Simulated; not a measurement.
# Pt3Sn, a composed functional: a self-consistent calculation at fixed positions

Program: an electronic-structure code (development build), plane waves with its own PAW datasets. The cell is a slab in vacuum. It was generated, and needn't be a real material.

## Input

Lengths are in Å, energies in eV and positions fractional. Keys for the starting density, mixing and convergence are left out.

```yaml
crystal:
  lattice:
    - [3.969913, 0.0, 0.0]
    - [-0.020586, -3.910941, 0.0]
    - [0.0, 0.0, 19.13555169]
  atoms:
    - { symbol: Pt, position: [0.506371, 0.042481, 0.46451547] }
    - { symbol: Pt, position: [0.03276, 0.492895, 0.44419937] }
    - { symbol: Pt, position: [0.538764, 0.516533, 0.55580063] }
    - { symbol: Sn, position: [0.995347, 0.998367, 0.55345931] }
kpoints:
  mp_grid: { grid: [5, 5, 1], shift: [0.5, 0.5, 0.0] }
magnetization:
  spin_polarized: false
scf:
  occupations: { method: gaussian, width: 0.0913 }
  lower_state_search: "off"
hamiltonian:
  pseudopotentials: { kind: paw }
  xc: { exchange: r2scan, correlation: pbesol }
efield:
  axis: 3
  dipole_correction: true
basis:
  ecutwfc: 500
```

## Result

- Free energy: -43696.6033 eV per cell, -10924.1508 eV per atom (its zero depends on the PAW datasets)
- Energy extrapolated to zero smearing: -43696.5944 eV per cell
- Valence electrons: 68
- k-points at the start of the run: 13
- Spin: not polarised

Electrons near each atom are the smooth valence density's integral over a sphere (radii in Å: Pt 1.40, Sn 1.40). The spheres may overlap, only waves up to 11 Å⁻¹ are summed, and the values aren't ionic charges.

| Atom | Electrons |
|---|---|
| Pt 1 | 17.15 |
| Pt 2 | 16.91 |
| Pt 3 | 17.11 |
| Sn 4 | 12.38 |

Long-wave Fourier components of the smooth valence density, as its integral over the cell times exp(-iG·r), in electrons:

| h k l | d, Å | Re | Im |
|---|---|---|---|
| 0 0 1 | 19.136 | -63.6 | 0.59 |
| 0 0 2 | 9.568 | 51.7 | -0.77 |
| 0 0 3 | 6.378 | -34.8 | 0.32 |
| 0 0 4 | 4.784 | 16.6 | 0.70 |
| 1 0 0 | 3.970 | -3.36 | 1.35 |
| 0 1 0 | 3.911 | -3.88 | -2.60 |
| 1 0 1 | 3.887 | 1.53 | -3.96 |
| 1 0 -1 | 3.887 | 5.55 | 1.42 |
| 0 1 1 | 3.832 | 1.63 | 2.95 |
| 0 1 -1 | 3.832 | 4.57 | 2.13 |
| 0 0 5 | 3.827 | -0.11 | -2.05 |
| 1 0 2 | 3.667 | -0.36 | 5.70 |
| 1 0 -2 | 3.667 | -7.64 | -3.60 |
| 0 1 2 | 3.620 | 1.74 | -2.95 |

This state isn't known to be the ground state.
